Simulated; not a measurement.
# Ni12Ce4Cd, revPBE: a self-consistent calculation at fixed positions

Program: an electronic-structure code (development build), plane waves with its own PAW datasets. The system is an isolated atom, molecule or cluster in a periodic box.

## Input

Lengths are in Å, energies in eV and positions fractional. Keys for the starting density, mixing and convergence are left out.

```yaml
crystal:
  lattice:
    - [14.012336, 0.0, 0.0]
    - [0.0, 14.012336, 0.0]
    - [0.0, 0.0, 14.012336]
  atoms:
    - { symbol: Ni, position: [0.563603579, 0.563603579, 0.310545654] }
    - { symbol: Ni, position: [0.436396421, 0.436396421, 0.310545654] }
    - { symbol: Ni, position: [0.563603579, 0.310545654, 0.563603579] }
    - { symbol: Ni, position: [0.436396421, 0.310545654, 0.436396421] }
    - { symbol: Ni, position: [0.689454346, 0.436396421, 0.563603579] }
    - { symbol: Ni, position: [0.689454346, 0.563603579, 0.436396421] }
    - { symbol: Ce, position: [0.626528963, 0.373471037, 0.373471037] }
    - { symbol: Ni, position: [0.310545654, 0.563603579, 0.563603579] }
    - { symbol: Ni, position: [0.310545654, 0.436396421, 0.436396421] }
    - { symbol: Ni, position: [0.563603579, 0.689454346, 0.436396421] }
    - { symbol: Ni, position: [0.436396421, 0.689454346, 0.563603579] }
    - { symbol: Ce, position: [0.373471037, 0.626528963, 0.373471037] }
    - { symbol: Ni, position: [0.563603579, 0.436396421, 0.689454346] }
    - { symbol: Ni, position: [0.436396421, 0.563603579, 0.689454346] }
    - { symbol: Ce, position: [0.373471037, 0.373471037, 0.626528963] }
    - { symbol: Ce, position: [0.626528963, 0.626528963, 0.626528963] }
    - { symbol: Cd, position: [0.5, 0.5, 0.5] }
kpoints:
  mp_grid: { grid: [1, 1, 1], shift: [0.0, 0.0, 0.0] }
magnetization:
  spin_polarized: false
scf:
  occupations: { method: methfessel_paxton, width: 0.1372 }
  lower_state_search: "off"
hamiltonian:
  pseudopotentials: { kind: paw }
  xc: revpbe
basis:
  ecutwfc: 420
```

## Result

- Free energy: -104693.4926 eV per cell, -6158.4407 eV per atom (its zero depends on the PAW datasets)
- Energy extrapolated to zero smearing: -104693.5493 eV per cell
- Valence electrons: 284
- k-points at the start of the run: 1
- Spin: not polarised

Electrons near each atom are the smooth valence density's integral over a sphere (radii in Å: Ni 1.38, Ce 1.40, Cd 1.40). The spheres may overlap, only waves up to 11 Å⁻¹ are summed, and the values aren't ionic charges.

| Atom | Electrons |
|---|---|
| Ni 1 | 17.39 |
| Ni 2 | 17.39 |
| Ni 3 | 17.39 |
| Ni 4 | 17.39 |
| Ni 5 | 17.39 |
| Ni 6 | 17.39 |
| Ce 7 | 9.32 |
| Ni 8 | 17.39 |
| Ni 9 | 17.39 |
| Ni 10 | 17.39 |
| Ni 11 | 17.39 |
| Ce 12 | 9.32 |
| Ni 13 | 17.39 |
| Ni 14 | 17.39 |
| Ce 15 | 9.32 |
| Ce 16 | 9.32 |
| Cd 17 | 18.79 |

Long-wave Fourier components of the smooth valence density, as its integral over the cell times exp(-iG·r), in electrons:

| h k l | d, Å | Re | Im |
|---|---|---|---|
| 0 0 1 | 14.012 | -209 | 0.00 |
| 0 1 0 | 14.012 | -209 | 0.00 |
| 1 0 0 | 14.012 | -209 | 0.00 |
| 0 1 1 | 9.908 | 148 | 0.00 |
| 0 1 -1 | 9.908 | 148 | 0.00 |
| 1 0 1 | 9.908 | 148 | 0.00 |
| 1 0 -1 | 9.908 | 148 | 0.00 |
| 1 1 0 | 9.908 | 148 | 0.00 |
| 1 -1 0 | 9.908 | 148 | 0.00 |
| 1 1 1 | 8.090 | -98.0 | 15.2 |
| 1 1 -1 | 8.090 | -98.0 | -15.2 |
| 1 -1 1 | 8.090 | -98.0 | -15.2 |
| 1 -1 -1 | 8.090 | -98.0 | 15.2 |
| 0 0 2 | 7.006 | 64.3 | 0.00 |

This state isn't known to be the ground state.
